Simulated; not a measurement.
# O2, PBE: a self-consistent calculation at fixed positions

Program: an electronic-structure code (development build), plane waves with its own PAW datasets. The system is an isolated atom, molecule or cluster in a periodic box.

## Input

Lengths are in Å, energies in eV and positions fractional. Keys for the starting density, mixing and convergence are left out.

```yaml
crystal:
  lattice:
    - [7.781509, 0.0, 0.0]
    - [0.0, 6.903033, 0.0]
    - [0.0, 0.0, 8.125266]
  atoms:
    - { symbol: O, position: [0.230296, 0.852236, 0.708997] }
    - { symbol: O, position: [0.369169, 0.819075, 0.567549] }
kpoints:
  mp_grid: { grid: [1, 1, 1], shift: [0.0, 0.0, 0.0] }
magnetization:
  spin_polarized: false
scf:
  occupations: { method: fermi_dirac }
  lower_state_search: "off"
hamiltonian:
  pseudopotentials: { kind: paw }
  xc: pbe
basis:
  ecutwfc: 420
```

## Result

- Free energy: -1126.7865 eV per cell, -563.3933 eV per atom (its zero depends on the PAW datasets)
- Energy extrapolated to zero smearing: -1126.6479 eV per cell
- Valence electrons: 12
- k-points at the start of the run: 1
- Spin: not polarised

Electrons near each atom are the smooth valence density's integral over a sphere (radii in Å: O 0.95). The spheres may overlap, only waves up to 11 Å⁻¹ are summed, and the values aren't ionic charges.

| Atom | Electrons |
|---|---|
| O 1 | 5.17 |
| O 2 | 5.17 |

Long-wave Fourier components of the smooth valence density, as its integral over the cell times exp(-iG·r), in electrons:

| h k l | d, Å | Re | Im |
|---|---|---|---|
| 0 0 1 | 8.125 | -6.64 | 7.85 |
| 1 0 0 | 7.782 | -3.16 | -9.78 |
| 0 1 0 | 6.903 | 5.68 | 9.51 |
| 1 0 1 | 5.620 | 9.93 | 4.07 |
| 1 0 -1 | 5.620 | -3.63 | 5.84 |
| 0 1 1 | 5.261 | -8.93 | -1.48 |
| 0 1 -1 | 5.261 | 3.24 | -9.44 |
| 1 1 0 | 5.164 | 6.57 | -7.48 |
| 1 -1 0 | 5.164 | -8.81 | -2.02 |
| 1 1 1 | 4.358 | 1.47 | 9.83 |
| 1 1 -1 | 4.358 | -7.17 | -0.13 |
| 1 -1 1 | 4.358 | 7.97 | -5.97 |
| 1 -1 -1 | 4.358 | 2.56 | 4.95 |
| 0 0 2 | 4.063 | -1.03 | -6.10 |

This state isn't known to be the ground state.
